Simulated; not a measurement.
# Mg4Bi4Sr4, r2SCAN: a self-consistent calculation at fixed positions

Program: an electronic-structure code (development build), plane waves with its own PAW datasets. The cell is a known structure type with other elements put in, then strained and with its atoms displaced. It was generated, and needn't be a real material.

## Input

Lengths are in Å, energies in eV and positions fractional. Keys for the starting density, mixing and convergence are left out.

```yaml
crystal:
  lattice:
    - [8.452507, -0.197363, 0.058442]
    - [-0.118708, 4.865761, 0.000874]
    - [0.062515, 0.001554, 8.761852]
  atoms:
    - { symbol: Mg, position: [0.641386, 0.248016, 0.071714] }
    - { symbol: Mg, position: [0.859682, 0.727603, 0.576267] }
    - { symbol: Mg, position: [0.138099, 0.273598, 0.436004] }
    - { symbol: Mg, position: [0.363046, 0.749175, 0.943854] }
    - { symbol: Bi, position: [0.273146, 0.236378, 0.101822] }
    - { symbol: Bi, position: [0.215251, 0.769135, 0.602259] }
    - { symbol: Bi, position: [0.78342, 0.233099, 0.397233] }
    - { symbol: Bi, position: [0.7022, 0.756302, 0.91448] }
    - { symbol: Sr, position: [0.496276, 0.269678, 0.690781] }
    - { symbol: Sr, position: [0.985142, 0.755445, 0.191279] }
    - { symbol: Sr, position: [0.988855, 0.264947, 0.810704] }
    - { symbol: Sr, position: [0.503378, 0.750219, 0.302404] }
kpoints:
  mp_grid: { grid: [2, 4, 2], shift: [0.5, 0.5, 0.0] }
magnetization:
  spin_polarized: false
scf:
  occupations: { method: fermi_dirac }
  lower_state_search: "off"
hamiltonian:
  pseudopotentials: { kind: paw }
  xc: r2scan
basis:
  ecutwfc: 500
```

## Result

- Free energy: -71576.6782 eV per cell, -5964.7232 eV per atom (its zero depends on the PAW datasets)
- Energy extrapolated to zero smearing: -71576.5278 eV per cell
- Valence electrons: 140
- k-points at the start of the run: 8
- Spin: not polarised

Electrons near each atom are the smooth valence density's integral over a sphere (radii in Å: Mg 1.40, Bi 1.40, Sr 1.40). The spheres may overlap, only waves up to 11 Å⁻¹ are summed, and the values aren't ionic charges.

| Atom | Electrons |
|---|---|
| Mg 1 | 8.95 |
| Mg 2 | 8.89 |
| Mg 3 | 8.89 |
| Mg 4 | 8.93 |
| Bi 5 | 13.01 |
| Bi 6 | 13.01 |
| Bi 7 | 13.02 |
| Bi 8 | 13.05 |
| Sr 9 | 8.02 |
| Sr 10 | 8.04 |
| Sr 11 | 8.04 |
| Sr 12 | 8.04 |

Long-wave Fourier components of the smooth valence density, as its integral over the cell times exp(-iG·r), in electrons:

| h k l | d, Å | Re | Im |
|---|---|---|---|
| 0 0 1 | 8.761 | 1.56 | -1.58 |
| 1 0 0 | 8.444 | -0.27 | 1.24 |
| 1 0 1 | 6.123 | -17.5 | 1.01 |
| 1 0 -1 | 6.038 | -19.9 | 0.72 |
| 0 1 0 | 4.862 | 0.42 | 0.10 |
| 0 0 2 | 4.381 | 16.5 | -3.12 |
| 1 -1 0 | 4.303 | -0.61 | 1.36 |
| 0 1 1 | 4.253 | -12.6 | -0.54 |
| 0 1 -1 | 4.250 | 15.5 | 3.23 |
| 2 0 0 | 4.222 | -19.0 | -0.97 |
| 1 1 0 | 4.129 | -1.16 | -2.33 |
| 1 0 2 | 3.911 | -19.9 | -1.16 |
| 1 -1 1 | 3.872 | 12.3 | 0.89 |
| 1 0 -2 | 3.866 | 18.0 | 0.20 |

This state isn't known to be the ground state.
